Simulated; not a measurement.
# Zn2Al4O7, PBE: a self-consistent calculation at fixed positions

Program: an electronic-structure code (development build), plane waves with its own PAW datasets. The cell is a crystal's, with a point defect. It was generated, and needn't be a real material.

## Input

Lengths are in Å, energies in eV and positions fractional. Keys for the starting density, mixing and convergence are left out.

```yaml
crystal:
  lattice:
    - [-0.046622, 4.100864, 3.98493]
    - [3.911086, 0.053984, 3.884323]
    - [4.011531, 4.100701, -0.04646]
  atoms:
    - { symbol: Zn, position: [0.127553, 0.071103, 0.159893] }
    - { symbol: Zn, position: [0.853158, 0.903663, 0.88016] }
    - { symbol: Al, position: [0.45856, 0.541669, 0.514651] }
    - { symbol: Al, position: [0.002646, 0.538547, 0.457785] }
    - { symbol: Al, position: [0.510542, 0.449688, 0.015926] }
    - { symbol: Al, position: [0.491941, 0.061328, 0.462882] }
    - { symbol: O, position: [0.259672, 0.257412, 0.300773] }
    - { symbol: O, position: [0.255975, 0.711177, 0.757993] }
    - { symbol: O, position: [0.256802, 0.309222, 0.656723] }
    - { symbol: O, position: [0.701795, 0.286737, 0.263866] }
    - { symbol: O, position: [0.759638, 0.763021, 0.69298] }
    - { symbol: O, position: [0.237388, 0.743541, 0.21947] }
    - { symbol: O, position: [0.689958, 0.719483, 0.313018] }
kpoints:
  mp_grid: { grid: [4, 4, 4], shift: [0.5, 0.5, 0.0] }
magnetization:
  spin_polarized: false
scf:
  occupations: { method: fermi_dirac }
  lower_state_search: "off"
hamiltonian:
  pseudopotentials: { kind: paw }
  xc: pbe
basis:
  ecutwfc: 420
```

## Result

- Free energy: -12766.7002 eV per cell, -982.0539 eV per atom (its zero depends on the PAW datasets)
- Energy extrapolated to zero smearing: -12766.7002 eV per cell
- Valence electrons: 78
- k-points at the start of the run: 32
- Spin: not polarised

Electrons near each atom are the smooth valence density's integral over a sphere (radii in Å: Zn 1.40, Al 1.40, O 0.95). The spheres may overlap, only waves up to 11 Å⁻¹ are summed, and the values aren't ionic charges.

| Atom | Electrons |
|---|---|
| Zn 1 | 12.89 |
| Zn 2 | 11.68 |
| Al 3 | 5.02 |
| Al 4 | 4.39 |
| Al 5 | 3.34 |
| Al 6 | 5.04 |
| O 7 | 6.05 |
| O 8 | 5.86 |
| O 9 | 5.96 |
| O 10 | 5.92 |
| O 11 | 5.78 |
| O 12 | 6.15 |
| O 13 | 5.92 |

Long-wave Fourier components of the smooth valence density, as its integral over the cell times exp(-iG·r), in electrons:

| h k l | d, Å | Re | Im |
|---|---|---|---|
| 1 0 0 | 4.682 | 6.58 | -5.44 |
| 0 0 1 | 4.681 | 2.15 | -7.84 |
| 1 1 1 | 4.606 | -5.92 | -5.42 |
| 0 1 0 | 4.525 | 8.99 | 6.52 |
| 1 0 1 | 4.073 | 1.79 | 3.05 |
| 0 1 1 | 3.982 | -1.34 | 1.69 |
| 1 1 0 | 3.955 | -0.39 | 4.19 |
| 1 1 2 | 2.867 | -14.6 | 1.00 |
| 1 0 -1 | 2.860 | 13.7 | -0.11 |
| 2 1 1 | 2.857 | -11.8 | -5.45 |
| 1 -1 0 | 2.828 | 20.0 | 0.60 |
| 0 1 -1 | 2.818 | 21.1 | 4.62 |
| 1 2 1 | 2.756 | -19.1 | -2.97 |
| 2 1 2 | 2.455 | -14.4 | 5.31 |

This state isn't known to be the ground state.
